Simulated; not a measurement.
# Ga4As4, a composed functional: a self-consistent calculation at fixed positions

Program: an electronic-structure code (development build), plane waves with its own PAW datasets. The cell is a known structure type with other elements put in, then strained and with its atoms displaced. It was generated, and needn't be a real material.

## Input

Lengths are in Å, energies in eV and positions fractional. Keys for the starting density, mixing and convergence are left out.

```yaml
crystal:
  lattice:
    - [5.81812, -0.011228, 0.01832]
    - [-0.007152, 3.704357, -0.001485]
    - [0.019559, -0.002488, 6.225935]
  atoms:
    - { symbol: Ga, position: [0.038192, 0.212577, 0.201446] }
    - { symbol: Ga, position: [0.438473, 0.714651, 0.701428] }
    - { symbol: Ga, position: [0.562543, 0.240236, 0.284607] }
    - { symbol: Ga, position: [0.94863, 0.763512, 0.755508] }
    - { symbol: As, position: [0.193365, 0.260083, 0.591512] }
    - { symbol: As, position: [0.295671, 0.758082, 0.067134] }
    - { symbol: As, position: [0.710472, 0.239153, 0.95014] }
    - { symbol: As, position: [0.808057, 0.767149, 0.438] }
kpoints:
  mp_grid: { grid: [3, 5, 3], shift: [0.0, 0.0, 0.0] }
magnetization:
  spin_polarized: false
scf:
  occupations: { method: fermi_dirac }
  lower_state_search: "off"
hamiltonian:
  pseudopotentials: { kind: paw }
  xc:
    exchange: { pbe: { weight: 1.0, kappa: 1.169, mu: 0.1373 } }
    correlation: lda
basis:
  ecutwfc: 420
```

## Result

- Free energy: -34527.2507 eV per cell, -4315.9063 eV per atom (its zero depends on the PAW datasets)
- Energy extrapolated to zero smearing: -34527.1964 eV per cell
- Valence electrons: 112
- k-points at the start of the run: 23
- Spin: not polarised

Electrons near each atom are the smooth valence density's integral over a sphere (radii in Å: Ga 1.40, As 1.40). The spheres may overlap, only waves up to 11 Å⁻¹ are summed, and the values aren't ionic charges.

| Atom | Electrons |
|---|---|
| Ga 1 | 12.30 |
| Ga 2 | 12.32 |
| Ga 3 | 12.34 |
| Ga 4 | 12.53 |
| As 5 | 14.38 |
| As 6 | 14.24 |
| As 7 | 14.35 |
| As 8 | 14.50 |

Long-wave Fourier components of the smooth valence density, as its integral over the cell times exp(-iG·r), in electrons:

| h k l | d, Å | Re | Im |
|---|---|---|---|
| 0 0 1 | 6.226 | -0.77 | 1.11 |
| 1 0 0 | 5.818 | 3.14 | 1.08 |
| 1 0 1 | 4.264 | -0.82 | 0.87 |
| 1 0 -1 | 4.238 | -9.00 | -2.25 |
| 0 1 0 | 3.704 | 3.45 | -0.01 |
| 0 1 -1 | 3.184 | 20.6 | 0.18 |
| 0 1 1 | 3.182 | -16.9 | -9.03 |
| 1 -1 0 | 3.130 | 1.57 | 2.71 |
| 1 1 0 | 3.119 | 6.57 | 2.43 |
| 0 0 2 | 3.113 | -6.01 | -9.93 |
| 2 0 0 | 2.909 | -4.11 | 1.97 |
| 1 -1 1 | 2.801 | -33.1 | 4.75 |
| 1 -1 -1 | 2.792 | -28.9 | -3.64 |
| 1 1 1 | 2.792 | 29.4 | -6.43 |

This state isn't known to be the ground state.
